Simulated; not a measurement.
# NaZn4As3, a composed functional: a self-consistent calculation at fixed positions

Program: an electronic-structure code (development build), plane waves with its own PAW datasets. The cell is a known structure type with other elements put in, at an estimated volume, with no exact symmetry. It was generated, and needn't be a real material.

## Input

Lengths are in Å, energies in eV and positions fractional. Keys for the starting density, mixing and convergence are left out.

```yaml
crystal:
  lattice:
    - [2.03574562, 3.69069846, -0.04908014]
    - [-2.08316728, 3.71807712, -0.08051982]
    - [0.09840225, -2.66616145, 11.62196115]
  atoms:
    - { symbol: Na, position: [0.502125, 0.503236, 0.499294] }
    - { symbol: Zn, position: [0.095904, 0.097005, 0.278908] }
    - { symbol: Zn, position: [0.918979, 0.900119, 0.724241] }
    - { symbol: Zn, position: [0.296926, 0.302975, 0.899797] }
    - { symbol: Zn, position: [0.704731, 0.687094, 0.097503] }
    - { symbol: As, position: [0.224657, 0.213685, 0.676936] }
    - { symbol: As, position: [0.771602, 0.783511, 0.321343] }
    - { symbol: As, position: [0.997814, 0.984807, 0.003778] }
kpoints:
  mp_grid: { grid: [5, 5, 2], shift: [0.0, 0.0, 0.5] }
magnetization:
  spin_polarized: false
scf:
  occupations: { method: fermi_dirac, width: 0.0207 }
  lower_state_search: "off"
hamiltonian:
  pseudopotentials: { kind: paw }
  xc: { exchange: r2scan, correlation: pbesol }
basis:
  ecutwfc: 500
```

## Result

- Free energy: -29426.2274 eV per cell, -3678.2784 eV per atom (its zero depends on the PAW datasets)
- Energy extrapolated to zero smearing: -29426.2274 eV per cell
- Valence electrons: 102
- k-points at the start of the run: 25
- Spin: not polarised

Electrons near each atom are the smooth valence density's integral over a sphere (radii in Å: Na 1.40, Zn 1.40, As 1.40). The spheres may overlap, only waves up to 11 Å⁻¹ are summed, and the values aren't ionic charges.

| Atom | Electrons |
|---|---|
| Na 1 | 8.18 |
| Zn 2 | 11.24 |
| Zn 3 | 11.21 |
| Zn 4 | 11.04 |
| Zn 5 | 11.06 |
| As 6 | 14.24 |
| As 7 | 14.25 |
| As 8 | 14.18 |

Long-wave Fourier components of the smooth valence density, as its integral over the cell times exp(-iG·r), in electrons:

| h k l | d, Å | Re | Im |
|---|---|---|---|
| 0 0 1 | 11.573 | 8.00 | -0.26 |
| 0 0 2 | 5.786 | -8.42 | -0.22 |
| 0 0 3 | 3.857 | 31.2 | -0.98 |
| 1 1 -1 | 3.695 | 16.4 | 1.30 |
| 1 1 0 | 3.596 | -10.3 | -0.08 |
| 0 1 0 | 3.588 | 17.5 | 1.21 |
| 0 1 -1 | 3.564 | -11.0 | 0.89 |
| 1 0 0 | 3.560 | 17.7 | -0.39 |
| 1 0 -1 | 3.509 | -10.6 | 0.10 |
| 1 1 -2 | 3.449 | 30.4 | 1.87 |
| 0 1 1 | 3.306 | 26.3 | 1.09 |
| 1 0 1 | 3.305 | 29.3 | 0.82 |
| 0 1 -2 | 3.248 | -17.1 | 0.97 |
| 1 1 1 | 3.221 | -15.2 | 1.73 |

This state isn't known to be the ground state.
